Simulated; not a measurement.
# MnS, r2SCAN: a self-consistent calculation at fixed positions

Program: an electronic-structure code (development build), plane waves with its own PAW datasets. The cell is a known structure type with other elements put in, at an estimated volume. It was generated, and needn't be a real material.

## Input

Lengths are in Å, energies in eV and positions fractional. Keys for the starting density, mixing and convergence are left out.

```yaml
crystal:
  lattice:
    - [0.0, 2.59404732, 2.59404732]
    - [2.59404732, 0.0, 2.59404732]
    - [2.59404732, 2.59404732, 0.0]
  atoms:
    - { symbol: Mn, position: [0.0, 0.0, 0.0], spin: 5.0 }
    - { symbol: S, position: [0.5, 0.5, 0.5] }
kpoints:
  mp_grid: { grid: [6, 6, 6], shift: [0.0, 0.0, 0.0] }
magnetization:
  spin_polarized: true
scf:
  occupations: { method: fermi_dirac }
hamiltonian:
  pseudopotentials: { kind: paw }
  xc: r2scan
basis:
  ecutwfc: 500
```

## Result

- Free energy: -4811.8557 eV per cell, -2405.9279 eV per atom (its zero depends on the PAW datasets)
- Energy extrapolated to zero smearing: -4811.8502 eV per cell
- Valence electrons: 21
- k-points at the start of the run: 16
- Spin: collinear
- Total spin moment of the cell: about 4.9 μB

Electrons near each atom are the smooth valence density's integral over a sphere (radii in Å: Mn 1.40, S 1.32). The spheres may overlap, only waves up to 11 Å⁻¹ are summed, and the values aren't ionic charges. The spin moments are the program's own, from other spheres that don't overlap.

| Atom | Electrons | Spin moment, μB |
|---|---|---|
| Mn 1 | 13.91 | 4.42 |
| S 2 | 5.50 | 0.18 |

Long-wave Fourier components of the smooth valence density, as its integral over the cell times exp(-iG·r), in electrons:

| h k l | d, Å | Re | Im |
|---|---|---|---|
| 0 0 1 | 2.995 | 7.63 | 0.00 |
| 0 1 0 | 2.995 | 7.63 | 0.00 |
| 1 0 0 | 2.995 | 7.63 | 0.00 |
| 1 1 1 | 2.995 | 7.63 | 0.00 |
| 0 1 1 | 2.594 | 11.4 | 0.00 |
| 1 0 1 | 2.594 | 11.4 | 0.00 |
| 1 1 0 | 2.594 | 11.4 | 0.00 |
| 0 1 -1 | 1.834 | 7.40 | 0.00 |
| 1 0 -1 | 1.834 | 7.40 | 0.00 |
| 1 1 2 | 1.834 | 7.40 | 0.00 |
| 1 2 1 | 1.834 | 7.40 | 0.00 |
| 1 -1 0 | 1.834 | 7.40 | 0.00 |
| 2 1 1 | 1.834 | 7.40 | 0.00 |
| 0 1 2 | 1.564 | 5.67 | 0.00 |

This state isn't known to be the ground state.
